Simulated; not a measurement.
# Ba2Ti2O6, r2SCAN: a self-consistent calculation at fixed positions

Program: an electronic-structure code (development build), plane waves with its own PAW datasets. The cell matches entry 1507757 of the Crystallography Open Database, at 1.006 times its volume per atom.

## Input

Lengths are in Å, energies in eV and positions fractional. Keys for the starting density, mixing and convergence are left out.

```yaml
crystal:
  lattice:
    - [4.01487455, 0.0, 0.0]
    - [0.0, 4.01487455, 0.0]
    - [0.0, 0.0, 8.02974909]
  atoms:
    - { symbol: Ba, position: [0.5, 0.5, 0.25] }
    - { symbol: Ba, position: [0.5, 0.5, 0.75] }
    - { symbol: Ti, position: [0.0, 0.0, 0.0] }
    - { symbol: Ti, position: [0.0, 0.0, 0.5] }
    - { symbol: O, position: [0.5, 0.0, 0.0] }
    - { symbol: O, position: [0.5, 0.0, 0.5] }
    - { symbol: O, position: [0.0, 0.5, 0.0] }
    - { symbol: O, position: [0.0, 0.5, 0.5] }
    - { symbol: O, position: [0.0, 0.0, 0.25] }
    - { symbol: O, position: [0.0, 0.0, 0.75] }
kpoints:
  mp_grid: { grid: [5, 5, 3], shift: [0.0, 0.0, 0.0] }
magnetization:
  spin_polarized: false
scf:
  occupations: { method: tetrahedron }
hamiltonian:
  pseudopotentials: { kind: paw }
  xc: r2scan
basis:
  ecutwfc: 500
```

## Result

- Free energy: -20367.5663 eV per cell, -2036.7566 eV per atom (its zero depends on the PAW datasets)
- Valence electrons: 80
- k-points at the start of the run: 12
- Spin: not polarised

Electrons near each atom are the smooth valence density's integral over a sphere (radii in Å: Ba 1.40, Ti 1.40, O 0.95). The spheres may overlap, only waves up to 11 Å⁻¹ are summed, and the values aren't ionic charges.

| Atom | Electrons |
|---|---|
| Ba 1 | 7.44 |
| Ba 2 | 7.44 |
| Ti 3 | 11.57 |
| Ti 4 | 11.57 |
| O 5 | 5.73 |
| O 6 | 5.73 |
| O 7 | 5.73 |
| O 8 | 5.73 |
| O 9 | 5.73 |
| O 10 | 5.73 |

Long-wave Fourier components of the smooth valence density, as its integral over the cell times exp(-iG·r), in electrons:

| h k l | d, Å | Re | Im |
|---|---|---|---|
| 0 1 0 | 4.015 | 17.0 | 0.00 |
| 1 0 0 | 4.015 | 17.0 | 0.00 |
| 0 0 2 | 4.015 | 17.0 | 0.00 |
| 1 1 0 | 2.839 | 11.0 | 0.00 |
| 1 -1 0 | 2.839 | 11.0 | 0.00 |
| 0 1 2 | 2.839 | 11.0 | 0.00 |
| 0 1 -2 | 2.839 | 11.0 | 0.00 |
| 1 0 2 | 2.839 | 11.0 | 0.00 |
| 1 0 -2 | 2.839 | 11.0 | 0.00 |
| 1 1 2 | 2.318 | -14.3 | 0.00 |
| 1 1 -2 | 2.318 | -14.3 | 0.00 |
| 1 -1 2 | 2.318 | -14.3 | 0.00 |
| 1 -1 -2 | 2.318 | -14.3 | 0.00 |
| 0 2 0 | 2.007 | 29.8 | 0.00 |

This state isn't known to be the ground state.
